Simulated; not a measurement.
# ClBr7B2, r2SCAN: a self-consistent calculation at fixed positions

Program: an electronic-structure code (development build), plane waves with its own PAW datasets. The cell is a crystal's, with a point defect. It was generated, and needn't be a real material.

## Input

Lengths are in Å, energies in eV and positions fractional. Keys for the starting density, mixing and convergence are left out.

```yaml
crystal:
  lattice:
    - [-4.300971, 4.413274, 3.850691]
    - [4.355555, -4.403089, 3.899929]
    - [4.16953, 4.271648, -3.839397]
  atoms:
    - { symbol: Cl, position: [0.374485, 0.825181, 0.599794] }
    - { symbol: Br, position: [0.82817, 0.78563, 0.424144] }
    - { symbol: Br, position: [0.775103, 0.797376, 0.932759] }
    - { symbol: Br, position: [0.780436, 0.361159, 0.083088] }
    - { symbol: Br, position: [0.627298, 0.187395, 0.403201] }
    - { symbol: Br, position: [0.224831, 0.63275, 0.923706] }
    - { symbol: Br, position: [0.246276, 0.199208, 0.082131] }
    - { symbol: Br, position: [0.193131, 0.252384, 0.550527] }
    - { symbol: B, position: [0.097355, 0.863285, 0.218676] }
    - { symbol: B, position: [0.904074, 0.120248, 0.727303] }
kpoints:
  mp_grid: { grid: [3, 3, 3], shift: [0.5, 0.5, 0.5] }
magnetization:
  spin_polarized: false
scf:
  occupations: { method: fermi_dirac }
  lower_state_search: "off"
hamiltonian:
  pseudopotentials: { kind: paw }
  xc: r2scan
basis:
  ecutwfc: 500
```

## Result

- Free energy: -20937.1419 eV per cell, -2093.7142 eV per atom (its zero depends on the PAW datasets)
- Energy extrapolated to zero smearing: -20936.9244 eV per cell
- Valence electrons: 62
- k-points at the start of the run: 14
- Spin: not polarised

Electrons near each atom are the smooth valence density's integral over a sphere (radii in Å: Cl 1.28, Br 1.40, B 1.15). The spheres may overlap, only waves up to 11 Å⁻¹ are summed, and the values aren't ionic charges.

| Atom | Electrons |
|---|---|
| Cl 1 | 5.97 |
| Br 2 | 5.88 |
| Br 3 | 5.88 |
| Br 4 | 5.80 |
| Br 5 | 5.80 |
| Br 6 | 5.80 |
| Br 7 | 5.84 |
| Br 8 | 5.86 |
| B 9 | 1.84 |
| B 10 | 1.82 |

Long-wave Fourier components of the smooth valence density, as its integral over the cell times exp(-iG·r), in electrons:

| h k l | d, Å | Re | Im |
|---|---|---|---|
| 1 -1 0 | 6.177 | 1.67 | -0.24 |
| 0 0 1 | 5.991 | 0.20 | -1.15 |
| 1 0 0 | 5.790 | 3.01 | -0.68 |
| 0 1 0 | 5.774 | 4.98 | 0.07 |
| 0 1 -1 | 5.773 | -0.81 | 1.29 |
| 1 0 -1 | 5.693 | -1.28 | 0.98 |
| 1 -1 1 | 4.341 | -8.54 | -2.22 |
| 1 -1 -1 | 4.261 | 9.47 | -0.26 |
| 1 1 -1 | 3.875 | -0.78 | -0.37 |
| 1 -2 1 | 3.501 | 3.46 | -2.47 |
| 2 -1 0 | 3.490 | 12.2 | 0.48 |
| 1 -2 0 | 3.480 | 6.43 | -0.18 |
| 2 -1 -1 | 3.448 | 0.00 | -1.01 |
| 1 0 1 | 3.439 | 7.61 | -0.09 |

This state isn't known to be the ground state.
